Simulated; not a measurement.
# RhY2In8, r2SCAN: a self-consistent calculation at fixed positions

Program: an electronic-structure code (development build), plane waves with its own PAW datasets. The cell is a slab in vacuum. It was generated, and needn't be a real material.

## Input

Lengths are in Å, energies in eV and positions fractional. Keys for the starting density, mixing and convergence are left out.

```yaml
crystal:
  lattice:
    - [4.524593, 0.0, 0.0]
    - [0.011599, 11.896379, 0.0]
    - [0.0, 0.0, 19.36866097]
  atoms:
    - { symbol: Rh, position: [0.016889, 0.995754, 0.44027654] }
    - { symbol: "Y", position: [0.001862, 0.306107, 0.44494812] }
    - { symbol: "Y", position: [0.985144, 0.696056, 0.44130177] }
    - { symbol: In, position: [0.987235, 0.490719, 0.55643277] }
    - { symbol: In, position: [0.514058, 0.503303, 0.44008857] }
    - { symbol: In, position: [0.987383, 0.12461, 0.55947529] }
    - { symbol: In, position: [0.510566, 0.122737, 0.43885326] }
    - { symbol: In, position: [0.995213, 0.888187, 0.56114674] }
    - { symbol: In, position: [0.494073, 0.878706, 0.43997923] }
    - { symbol: In, position: [0.49447, 0.304572, 0.55884197] }
    - { symbol: In, position: [0.490028, 0.695798, 0.55992986] }
kpoints:
  mp_grid: { grid: [4, 2, 1], shift: [0.0, 0.0, 0.0] }
magnetization:
  spin_polarized: true
scf:
  occupations: { method: fermi_dirac }
hamiltonian:
  pseudopotentials: { kind: paw }
  xc: r2scan
efield:
  axis: 3
  dipole_correction: true
basis:
  ecutwfc: 500
```

## Result

- Free energy: -59028.4272 eV per cell, -5366.2207 eV per atom (its zero depends on the PAW datasets)
- Energy extrapolated to zero smearing: -59028.3273 eV per cell
- Valence electrons: 143
- k-points at the start of the run: 6
- Spin: collinear, with every site's spin moment under 0.01 μB

Electrons near each atom are the smooth valence density's integral over a sphere (radii in Å: Rh 1.40, Y 1.40, In 1.40). The spheres may overlap, only waves up to 11 Å⁻¹ are summed, and the values aren't ionic charges.

| Atom | Electrons |
|---|---|
| Rh 1 | 16.31 |
| Y 2 | 8.83 |
| Y 3 | 8.78 |
| In 4 | 11.41 |
| In 5 | 11.48 |
| In 6 | 11.46 |
| In 7 | 11.56 |
| In 8 | 11.45 |
| In 9 | 11.61 |
| In 10 | 11.43 |
| In 11 | 11.38 |

Long-wave Fourier components of the smooth valence density, as its integral over the cell times exp(-iG·r), in electrons:

| h k l | d, Å | Re | Im |
|---|---|---|---|
| 0 0 1 | 19.369 | -131 | -4.61 |
| 0 1 0 | 11.896 | 12.6 | -0.79 |
| 0 1 1 | 10.137 | -10.7 | -5.39 |
| 0 1 -1 | 10.137 | -12.1 | 7.08 |
| 0 0 2 | 9.684 | 98.5 | 8.10 |
| 0 1 2 | 7.510 | 6.79 | 10.3 |
| 0 1 -2 | 7.510 | 9.45 | -12.3 |
| 0 0 3 | 6.456 | -54.5 | -9.82 |
| 0 2 0 | 5.948 | 9.51 | 1.71 |
| 0 2 1 | 5.686 | -9.14 | -8.66 |
| 0 2 -1 | 5.686 | -8.24 | 5.42 |
| 0 1 3 | 5.674 | -1.92 | -13.2 |
| 0 1 -3 | 5.674 | -5.28 | 15.4 |
| 0 2 2 | 5.069 | 7.21 | 14.0 |

This state isn't known to be the ground state.
